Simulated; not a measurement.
# Se12Sb6Tl6, RPBE: a self-consistent calculation at fixed positions

Program: an electronic-structure code (development build), plane waves with its own PAW datasets. The cell is a slab in vacuum. It was generated, and needn't be a real material.

## Input

Lengths are in Å, energies in eV and positions fractional. Keys for the starting density, mixing and convergence are left out.

```yaml
crystal:
  lattice:
    - [4.66303, 0.0, 0.0]
    - [-0.102595, 12.286218, 0.0]
    - [0.0, 0.0, 27.69030895]
  atoms:
    - { symbol: Se, position: [0.452782, 0.259653, 0.30989125] }
    - { symbol: Se, position: [0.565394, 0.260957, 0.45901865] }
    - { symbol: Se, position: [0.576855, 0.257497, 0.61663272] }
    - { symbol: Se, position: [0.550232, 0.779661, 0.3772371] }
    - { symbol: Se, position: [0.550212, 0.772698, 0.53988411] }
    - { symbol: Se, position: [0.492174, 0.756971, 0.68460898] }
    - { symbol: Se, position: [0.456318, 0.725511, 0.31594802] }
    - { symbol: Se, position: [0.53881, 0.719298, 0.45577401] }
    - { symbol: Se, position: [0.559472, 0.755739, 0.60803274] }
    - { symbol: Se, position: [0.562023, 0.215596, 0.38955413] }
    - { symbol: Se, position: [0.593294, 0.20119, 0.53762898] }
    - { symbol: Se, position: [0.579145, 0.207646, 0.68470554] }
    - { symbol: Sb, position: [0.039764, 0.977957, 0.31141222] }
    - { symbol: Sb, position: [0.031173, 0.99839, 0.46464929] }
    - { symbol: Sb, position: [0.01773, 0.994172, 0.6114713] }
    - { symbol: Sb, position: [0.979529, 0.505843, 0.39386808] }
    - { symbol: Sb, position: [0.001136, 0.477118, 0.54026395] }
    - { symbol: Sb, position: [0.071291, 0.49957, 0.68269939] }
    - { symbol: Tl, position: [0.551599, 0.995853, 0.3878169] }
    - { symbol: Tl, position: [0.582158, 0.991209, 0.52833635] }
    - { symbol: Tl, position: [0.599917, 0.995763, 0.6930334] }
    - { symbol: Tl, position: [0.441797, 0.511761, 0.3069666] }
    - { symbol: Tl, position: [0.534849, 0.48666, 0.46228644] }
    - { symbol: Tl, position: [0.58746, 0.494319, 0.60822346] }
kpoints:
  mp_grid: { grid: [4, 2, 1], shift: [0.5, 0.0, 0.0] }
magnetization:
  spin_polarized: false
scf:
  occupations: { method: fermi_dirac }
  lower_state_search: "off"
hamiltonian:
  pseudopotentials: { kind: paw }
  xc: rpbe
efield:
  axis: 3
  dipole_correction: true
basis:
  ecutwfc: 420
```

## Result

- Free energy: -173392.2149 eV per cell, -7224.6756 eV per atom (its zero depends on the PAW datasets)
- Energy extrapolated to zero smearing: -173391.7969 eV per cell
- Valence electrons: 360
- k-points at the start of the run: 4
- Spin: not polarised

Electrons near each atom are the smooth valence density's integral over a sphere (radii in Å: Se 1.40, Sb 1.40, Tl 1.40). The spheres may overlap, only waves up to 11 Å⁻¹ are summed, and the values aren't ionic charges.

| Atom | Electrons |
|---|---|
| Se 1 | 14.85 |
| Se 2 | 15.57 |
| Se 3 | 15.57 |
| Se 4 | 15.92 |
| Se 5 | 15.73 |
| Se 6 | 15.04 |
| Se 7 | 15.75 |
| Se 8 | 15.06 |
| Se 9 | 15.92 |
| Se 10 | 15.52 |
| Se 11 | 15.19 |
| Se 12 | 15.46 |
| Sb 13 | 12.84 |
| Sb 14 | 13.00 |
| Sb 15 | 12.95 |
| Sb 16 | 12.96 |
| Sb 17 | 12.98 |
| Sb 18 | 12.86 |
| Tl 19 | 11.34 |
| Tl 20 | 11.41 |
| Tl 21 | 11.28 |
| Tl 22 | 11.24 |
| Tl 23 | 11.31 |
| Tl 24 | 11.30 |

Long-wave Fourier components of the smooth valence density, as its integral over the cell times exp(-iG·r), in electrons:

| h k l | d, Å | Re | Im |
|---|---|---|---|
| 0 0 1 | 27.690 | -252 | -1.94 |
| 0 0 2 | 13.845 | 39.8 | 0.54 |
| 0 1 0 | 12.286 | 10.4 | 2.57 |
| 0 1 1 | 11.230 | -3.69 | 2.92 |
| 0 1 -1 | 11.230 | -10.9 | -3.70 |
| 0 0 3 | 9.230 | 78.0 | 1.63 |
| 0 1 2 | 9.190 | -2.18 | -5.33 |
| 0 1 -2 | 9.190 | 4.75 | -3.12 |
| 0 1 3 | 7.380 | -0.01 | 4.86 |
| 0 1 -3 | 7.380 | 3.03 | 9.23 |
| 0 0 4 | 6.923 | -40.8 | -0.21 |
| 0 2 0 | 6.143 | -21.5 | -3.81 |
| 0 1 4 | 6.031 | 8.75 | -6.55 |
| 0 1 -4 | 6.031 | -7.80 | -4.04 |

This state isn't known to be the ground state.
